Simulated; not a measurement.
# S2Rb, r2SCAN: a self-consistent calculation at fixed positions

Program: an electronic-structure code (development build), plane waves with its own PAW datasets. The cell is a crystal's, with a point defect. It was generated, and needn't be a real material.

## Input

Lengths are in Å, energies in eV and positions fractional. Keys for the starting density, mixing and convergence are left out.

```yaml
crystal:
  lattice:
    - [4.011327, -0.03688, 0.020901]
    - [-2.037602, 3.647518, 0.040423]
    - [0.060751, -2.308481, 7.186905]
  atoms:
    - { symbol: S, position: [0.172458, 0.39096, 0.66466] }
    - { symbol: S, position: [0.794921, 0.554646, 0.286516] }
    - { symbol: Rb, position: [0.9765, 0.962204, 0.973347] }
kpoints:
  mp_grid: { grid: [5, 5, 3], shift: [0.0, 0.5, 0.0] }
magnetization:
  spin_polarized: false
scf:
  occupations: { method: fermi_dirac, width: 0.0367 }
  lower_state_search: "off"
hamiltonian:
  pseudopotentials: { kind: paw }
  xc: r2scan
basis:
  ecutwfc: 500
```

## Result

- Free energy: -5087.0957 eV per cell, -1695.6986 eV per atom (its zero depends on the PAW datasets)
- Energy extrapolated to zero smearing: -5087.0700 eV per cell
- Valence electrons: 21
- k-points at the start of the run: 38
- Spin: not polarised

Electrons near each atom are the smooth valence density's integral over a sphere (radii in Å: S 1.32, Rb 1.40). The spheres may overlap, only waves up to 11 Å⁻¹ are summed, and the values aren't ionic charges.

| Atom | Electrons |
|---|---|
| S 1 | 4.84 |
| S 2 | 4.83 |
| Rb 3 | 7.49 |

Long-wave Fourier components of the smooth valence density, as its integral over the cell times exp(-iG·r), in electrons:

| h k l | d, Å | Re | Im |
|---|---|---|---|
| 0 0 1 | 7.218 | 3.50 | 0.65 |
| 0 0 2 | 3.609 | 0.14 | 0.20 |
| 0 1 -1 | 3.561 | 4.13 | 0.34 |
| 1 -1 0 | 3.494 | 5.73 | -0.49 |
| 0 1 0 | 3.470 | -0.66 | 0.22 |
| 1 0 0 | 3.452 | 7.18 | 0.96 |
| 1 -1 1 | 3.358 | -1.04 | -0.12 |
| 1 0 -1 | 3.293 | -1.12 | 0.20 |
| 0 1 -2 | 2.973 | 8.87 | -1.05 |
| 1 -1 -1 | 2.968 | 8.23 | -2.01 |
| 1 0 1 | 2.962 | 7.41 | 2.19 |
| 0 1 1 | 2.822 | 6.76 | 2.60 |
| 1 -1 2 | 2.733 | 5.85 | 1.45 |
| 1 0 -2 | 2.683 | 4.84 | -0.94 |

This state isn't known to be the ground state.
